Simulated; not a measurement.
# Ru4N2, PBE0: a self-consistent calculation at fixed positions

Program: an electronic-structure code (development build), plane waves with its own PAW datasets. The cell is a known structure type with other elements put in, then strained and with its atoms displaced. It was generated, and needn't be a real material.

## Input

Lengths are in Å, energies in eV and positions fractional. Keys for the starting density, mixing and convergence are left out.

```yaml
crystal:
  lattice:
    - [3.066845, -0.024799, -0.014512]
    - [-0.040026, 4.925368, -0.036915]
    - [-0.022094, -0.03482, 4.672965]
  atoms:
    - { symbol: Ru, position: [0.979118, 0.338422, 0.276836] }
    - { symbol: Ru, position: [0.480036, 0.160447, 0.764976] }
    - { symbol: Ru, position: [0.005017, 0.66768, 0.747507] }
    - { symbol: Ru, position: [0.494494, 0.853812, 0.233506] }
    - { symbol: "N", position: [0.993285, 0.983078, 0.994865] }
    - { symbol: "N", position: [0.529615, 0.497802, 0.515394] }
kpoints:
  mp_grid: { grid: [4, 2, 2], shift: [0, 0, 0] }
magnetization:
  spin_polarized: false
scf:
  occupations: { method: fermi_dirac }
hamiltonian:
  pseudopotentials: { kind: paw }
  xc: pbe0
basis:
  ecutwfc: 420
```

## Result

The hybrid ran on the mesh above. Its free energy and density were then corrected to a 6×4×4 mesh, by adding the change that a PBE run showed between the two meshes.

- Free energy: -24283.4849 eV per cell, -4047.2475 eV per atom (its zero depends on the PAW datasets)
- Valence electrons: 74
- k-points at the start of the run: 12
- Spin: not polarised

Electrons near each atom are the smooth valence density's integral over a sphere (radii in Å: Ru 1.40, N 1.02). The spheres may overlap, only waves up to 11 Å⁻¹ are summed, and the values aren't ionic charges.

| Atom | Electrons |
|---|---|
| Ru 1 | 15.43 |
| Ru 2 | 15.44 |
| Ru 3 | 15.62 |
| Ru 4 | 15.47 |
| N 5 | 5.20 |
| N 6 | 5.12 |

Long-wave Fourier components of the smooth valence density, as its integral over the cell times exp(-iG·r), in electrons:

| h k l | d, Å | Re | Im |
|---|---|---|---|
| 0 1 0 | 4.925 | 1.52 | -0.03 |
| 0 0 1 | 4.672 | 0.19 | 0.71 |
| 0 1 -1 | 3.415 | 10.0 | 2.59 |
| 0 1 1 | 3.364 | 8.28 | 1.13 |
| 1 0 0 | 3.066 | 0.05 | 0.19 |
| 1 -1 0 | 2.622 | -12.8 | -2.56 |
| 1 1 0 | 2.584 | -11.6 | -0.66 |
| 1 0 -1 | 2.575 | 0.44 | -0.78 |
| 1 0 1 | 2.552 | 4.44 | -0.62 |
| 0 2 0 | 2.462 | -7.43 | 1.41 |
| 0 0 2 | 2.336 | -23.3 | 1.71 |
| 1 -1 -1 | 2.287 | -23.2 | -3.11 |
| 1 -1 1 | 2.287 | 23.4 | 2.09 |
| 1 1 -1 | 2.277 | 23.3 | 2.22 |

This state isn't known to be the ground state.
